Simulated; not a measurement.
# Na3Cl7Cd4, a composed functional: a self-consistent calculation at fixed positions

Program: an electronic-structure code (development build), plane waves with its own PAW datasets. The cell is a stack of two films. It was generated, and needn't be a real material.

## Input

Lengths are in Å, energies in eV and positions fractional. Keys for the starting density, mixing and convergence are left out.

```yaml
crystal:
  lattice:
    - [3.964794, -0.037094, -0.006819]
    - [-1.950273, -3.524671, 0.067693]
    - [-0.040367, -0.4394, 23.634634]
  atoms:
    - { symbol: Na, position: [0.431515, 0.586494, 0.110305] }
    - { symbol: Na, position: [0.758711, 0.240293, 0.254171] }
    - { symbol: Na, position: [0.107958, 0.951808, 0.396273] }
    - { symbol: Cl, position: [0.773876, 0.242665, 0.037411] }
    - { symbol: Cl, position: [0.073765, 0.882463, 0.17965] }
    - { symbol: Cl, position: [0.409386, 0.589176, 0.325963] }
    - { symbol: Cd, position: [0.570831, 0.458112, 0.547257] }
    - { symbol: Cd, position: [0.888162, 0.091828, 0.681155] }
    - { symbol: Cd, position: [0.215686, 0.766264, 0.816062] }
    - { symbol: Cd, position: [0.579159, 0.446931, 0.942204] }
    - { symbol: Cl, position: [0.90282, 0.085368, 0.483512] }
    - { symbol: Cl, position: [0.228792, 0.796124, 0.609943] }
    - { symbol: Cl, position: [0.549312, 0.451452, 0.742279] }
    - { symbol: Cl, position: [0.879565, 0.111361, 0.873702] }
kpoints:
  mp_grid: { grid: [5, 5, 1], shift: [0.0, 0.0, 0.5] }
magnetization:
  spin_polarized: false
scf:
  occupations: { method: fermi_dirac }
  lower_state_search: "off"
hamiltonian:
  pseudopotentials: { kind: paw }
  xc: { exchange: { rpbe: 0.21, slater: 0.79 }, correlation: pbe }
basis:
  ecutwfc: 420
```

## Result

- Free energy: -44084.7219 eV per cell, -3148.9087 eV per atom (its zero depends on the PAW datasets)
- Energy extrapolated to zero smearing: -44084.6289 eV per cell
- Valence electrons: 156
- k-points at the start of the run: 13
- Spin: not polarised

Electrons near each atom are the smooth valence density's integral over a sphere (radii in Å: Na 1.40, Cl 1.28, Cd 1.40). The spheres may overlap, only waves up to 11 Å⁻¹ are summed, and the values aren't ionic charges.

| Atom | Electrons |
|---|---|
| Na 1 | 8.23 |
| Na 2 | 8.22 |
| Na 3 | 8.33 |
| Cl 4 | 6.14 |
| Cl 5 | 6.17 |
| Cl 6 | 6.18 |
| Cd 7 | 18.63 |
| Cd 8 | 18.65 |
| Cd 9 | 18.64 |
| Cd 10 | 18.60 |
| Cl 11 | 6.18 |
| Cl 12 | 6.14 |
| Cl 13 | 6.14 |
| Cl 14 | 6.16 |

Long-wave Fourier components of the smooth valence density, as its integral over the cell times exp(-iG·r), in electrons:

| h k l | d, Å | Re | Im |
|---|---|---|---|
| 0 0 1 | 23.623 | -2.35 | 30.5 |
| 0 0 2 | 11.811 | -0.96 | -0.11 |
| 0 0 3 | 7.874 | -4.74 | 13.3 |
| 0 0 4 | 5.906 | -1.84 | -2.07 |
| 0 0 5 | 4.724 | -7.12 | 10.3 |
| 0 0 6 | 3.937 | 3.90 | -3.79 |
| 0 1 0 | 3.541 | -9.44 | -4.50 |
| 0 1 1 | 3.521 | -15.6 | 4.87 |
| 1 0 0 | 3.487 | -8.42 | 10.5 |
| 0 1 -1 | 3.483 | -10.2 | 1.32 |
| 1 0 1 | 3.457 | -10.3 | 1.51 |
| 1 0 -1 | 3.442 | -9.22 | -3.96 |
| 1 -1 0 | 3.432 | 13.1 | -5.55 |
| 0 1 2 | 3.427 | -31.4 | -9.39 |

This state isn't known to be the ground state.
